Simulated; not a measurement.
# Tl4C4B3, r2SCAN with spin-orbit coupling: a self-consistent calculation at fixed positions

Program: an electronic-structure code (development build), plane waves with its own PAW datasets. The cell is a known structure type with other elements put in, at an estimated volume. It was generated, and needn't be a real material.

## Input

Lengths are in Å, energies in eV and positions fractional. Keys for the starting density, mixing and convergence are left out.

```yaml
crystal:
  lattice:
    - [3.58068, 0.0, 0.0]
    - [-0.015152, 3.617077, 0.0]
    - [-1.375298, -0.685468, 11.564857]
  atoms:
    - { symbol: Tl, position: [0.198, 0.9717, 0.34983] }
    - { symbol: Tl, position: [0.802, 0.0283, 0.65017] }
    - { symbol: Tl, position: [0.6124, 0.4354, 0.13729] }
    - { symbol: Tl, position: [0.3876, 0.5646, 0.86271] }
    - { symbol: C, position: [0.123, 0.927, 0.1202] }
    - { symbol: C, position: [0.877, 0.073, 0.8798] }
    - { symbol: C, position: [0.697, 0.464, 0.3317] }
    - { symbol: C, position: [0.303, 0.536, 0.6683] }
    - { symbol: B, position: [0.0, 0.0, 0.0] }
    - { symbol: B, position: [0.74, 0.477, 0.455] }
    - { symbol: B, position: [0.26, 0.523, 0.545] }
kpoints:
  mp_grid: { grid: [5, 5, 2], shift: [0.5, 0.0, 0.0] }
magnetization:
  noncollinear: true
  spin_orbit: true
scf:
  occupations: { method: fermi_dirac }
hamiltonian:
  pseudopotentials: { kind: paw_fr }
  xc: r2scan
basis:
  ecutwfc: 500
```

## Result

- Free energy: -47164.2668 eV per cell, -4287.6606 eV per atom (its zero depends on the PAW datasets)
- Energy extrapolated to zero smearing: -47164.2087 eV per cell
- Valence electrons: 77
- k-points at the start of the run: 26
- Spin: spinor wavefunctions, with every site's spin moment under 0.01 μB

Electrons near each atom are the smooth valence density's integral over a sphere (radii in Å: Tl 1.40, C 1.06, B 1.15). The spheres may overlap, only waves up to 11 Å⁻¹ are summed, and the values aren't ionic charges.

| Atom | Electrons |
|---|---|
| Tl 1 | 11.31 |
| Tl 2 | 11.31 |
| Tl 3 | 11.37 |
| Tl 4 | 11.37 |
| C 5 | 3.83 |
| C 6 | 3.83 |
| C 7 | 3.94 |
| C 8 | 3.94 |
| B 9 | 3.61 |
| B 10 | 3.20 |
| B 11 | 3.20 |

Long-wave Fourier components of the smooth valence density, as its integral over the cell times exp(-iG·r), in electrons:

| h k l | d, Å | Re | Im |
|---|---|---|---|
| 0 0 1 | 11.565 | 0.81 | 0.00 |
| 0 0 2 | 5.782 | -6.70 | 0.00 |
| 0 0 3 | 3.855 | 3.22 | 0.00 |
| 0 1 0 | 3.611 | -1.14 | 0.00 |
| 1 0 0 | 3.555 | -3.48 | 0.00 |
| 1 0 -1 | 3.517 | -3.74 | 0.00 |
| 0 1 -1 | 3.506 | -5.70 | 0.00 |
| 0 1 1 | 3.390 | -9.51 | 0.00 |
| 1 0 1 | 3.291 | -6.66 | 0.00 |
| 1 0 -2 | 3.203 | -10.9 | 0.00 |
| 0 1 -2 | 3.147 | 4.00 | 0.00 |
| 0 1 2 | 2.984 | -5.07 | 0.00 |
| 0 0 4 | 2.891 | -27.8 | 0.00 |
| 1 0 2 | 2.881 | 14.4 | 0.00 |

This state isn't known to be the ground state.
